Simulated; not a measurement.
# AuMn3Se, r2SCAN: a self-consistent calculation at fixed positions

Program: an electronic-structure code (development build), plane waves with its own PAW datasets. The cell is a known structure type with other elements put in, at an estimated volume. It was generated, and needn't be a real material.

## Input

Lengths are in Å, energies in eV and positions fractional. Keys for the starting density, mixing and convergence are left out.

```yaml
crystal:
  lattice:
    - [4.283301, 0.0, 0.0]
    - [0.0, 4.283301, 0.0]
    - [0.0, 0.0, 4.283301]
  atoms:
    - { symbol: Au, position: [0.0, 0.0, 0.0] }
    - { symbol: Mn, position: [0.0, 0.5, 0.5] }
    - { symbol: Mn, position: [0.5, 0.0, 0.5] }
    - { symbol: Mn, position: [0.5, 0.5, 0.0] }
    - { symbol: Se, position: [0.5, 0.5, 0.5] }
kpoints:
  mp_grid: { grid: [4, 4, 4], shift: [0.0, 0.0, 0.0] }
magnetization:
  spin_polarized: false
scf:
  occupations: { method: cold, width: 0.1729 }
  lower_state_search: "off"
hamiltonian:
  pseudopotentials: { kind: paw }
  xc: r2scan
basis:
  ecutwfc: 500
```

## Result

- Free energy: -30347.0271 eV per cell, -6069.4054 eV per atom (its zero depends on the PAW datasets)
- Energy extrapolated to zero smearing: -30347.0234 eV per cell
- Valence electrons: 80
- k-points at the start of the run: 10
- Spin: not polarised

Electrons near each atom are the smooth valence density's integral over a sphere (radii in Å: Au 1.40, Mn 1.40, Se 1.40). The spheres may overlap, only waves up to 11 Å⁻¹ are summed, and the values aren't ionic charges.

| Atom | Electrons |
|---|---|
| Au 1 | 17.78 |
| Mn 2 | 14.84 |
| Mn 3 | 14.84 |
| Mn 4 | 14.84 |
| Se 5 | 16.67 |

Long-wave Fourier components of the smooth valence density, as its integral over the cell times exp(-iG·r), in electrons:

| h k l | d, Å | Re | Im |
|---|---|---|---|
| 0 0 1 | 4.283 | -10.4 | 0.00 |
| 0 1 0 | 4.283 | -10.4 | 0.00 |
| 1 0 0 | 4.283 | -10.4 | 0.00 |
| 0 1 1 | 3.029 | 12.3 | 0.00 |
| 0 1 -1 | 3.029 | 12.3 | 0.00 |
| 1 0 1 | 3.029 | 12.3 | 0.00 |
| 1 0 -1 | 3.029 | 12.3 | 0.00 |
| 1 1 0 | 3.029 | 12.3 | 0.00 |
| 1 -1 0 | 3.029 | 12.3 | 0.00 |
| 1 1 1 | 2.473 | 27.3 | 0.00 |
| 1 1 -1 | 2.473 | 27.3 | 0.00 |
| 1 -1 1 | 2.473 | 27.3 | 0.00 |
| 1 -1 -1 | 2.473 | 27.3 | 0.00 |
| 0 0 2 | 2.142 | 40.3 | 0.00 |

This state isn't known to be the ground state.
